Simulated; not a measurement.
# Fe6Cl4, r2SCAN: a self-consistent calculation at fixed positions

Program: an electronic-structure code (development build), plane waves with its own PAW datasets. The cell is a known structure type with other elements put in, at an estimated volume. It was generated, and needn't be a real material.

## Input

Lengths are in Å, energies in eV and positions fractional. Keys for the starting density, mixing and convergence are left out.

```yaml
crystal:
  lattice:
    - [6.045947, 0.0, 0.0]
    - [0.0, 6.045947, 0.0]
    - [0.0, 0.0, 6.045947]
  atoms:
    - { symbol: Fe, position: [0.0, 0.5, 0.5] }
    - { symbol: Fe, position: [0.0, 0.5, 0.0] }
    - { symbol: Fe, position: [0.5, 0.0, 0.5] }
    - { symbol: Fe, position: [0.0, 0.0, 0.5] }
    - { symbol: Fe, position: [0.5, 0.0, 0.0] }
    - { symbol: Fe, position: [0.5, 0.5, 0.0] }
    - { symbol: Cl, position: [0.25, 0.25, 0.25] }
    - { symbol: Cl, position: [0.25, 0.75, 0.75] }
    - { symbol: Cl, position: [0.75, 0.75, 0.25] }
    - { symbol: Cl, position: [0.75, 0.25, 0.75] }
kpoints:
  mp_grid: { grid: [3, 3, 3], shift: [0.0, 0.0, 0.0] }
magnetization:
  spin_polarized: false
scf:
  occupations: { method: gaussian, width: 0.1204 }
  lower_state_search: "off"
hamiltonian:
  pseudopotentials: { kind: paw }
  xc: r2scan
basis:
  ecutwfc: 500
```

## Result

- Free energy: -31229.0168 eV per cell, -3122.9017 eV per atom (its zero depends on the PAW datasets)
- Energy extrapolated to zero smearing: -31228.8814 eV per cell
- Valence electrons: 124
- k-points at the start of the run: 4
- Spin: not polarised

Electrons near each atom are the smooth valence density's integral over a sphere (radii in Å: Fe 1.40, Cl 1.28). The spheres may overlap, only waves up to 11 Å⁻¹ are summed, and the values aren't ionic charges.

| Atom | Electrons |
|---|---|
| Fe 1 | 15.09 |
| Fe 2 | 15.09 |
| Fe 3 | 15.09 |
| Fe 4 | 15.09 |
| Fe 5 | 15.09 |
| Fe 6 | 15.09 |
| Cl 7 | 6.18 |
| Cl 8 | 6.18 |
| Cl 9 | 6.18 |
| Cl 10 | 6.18 |

Long-wave Fourier components of the smooth valence density, as its integral over the cell times exp(-iG·r), in electrons:

| h k l | d, Å | Re | Im |
|---|---|---|---|
| 0 1 1 | 4.275 | -26.6 | 0.00 |
| 0 1 -1 | 4.275 | -26.6 | 0.00 |
| 1 0 1 | 4.275 | -26.6 | 0.00 |
| 1 0 -1 | 4.275 | -26.6 | 0.00 |
| 1 1 0 | 4.275 | -26.6 | 0.00 |
| 1 -1 0 | 4.275 | -26.6 | 0.00 |
| 1 1 1 | 3.491 | 0.00 | 16.4 |
| 1 1 -1 | 3.491 | 0.00 | -16.4 |
| 1 -1 1 | 3.491 | 0.00 | -16.4 |
| 1 -1 -1 | 3.491 | 0.00 | 16.4 |
| 0 0 2 | 3.023 | 55.0 | 0.00 |
| 0 2 0 | 3.023 | 55.0 | 0.00 |
| 2 0 0 | 3.023 | 55.0 | 0.00 |
| 1 1 2 | 2.468 | -20.1 | 0.00 |

This state isn't known to be the ground state.
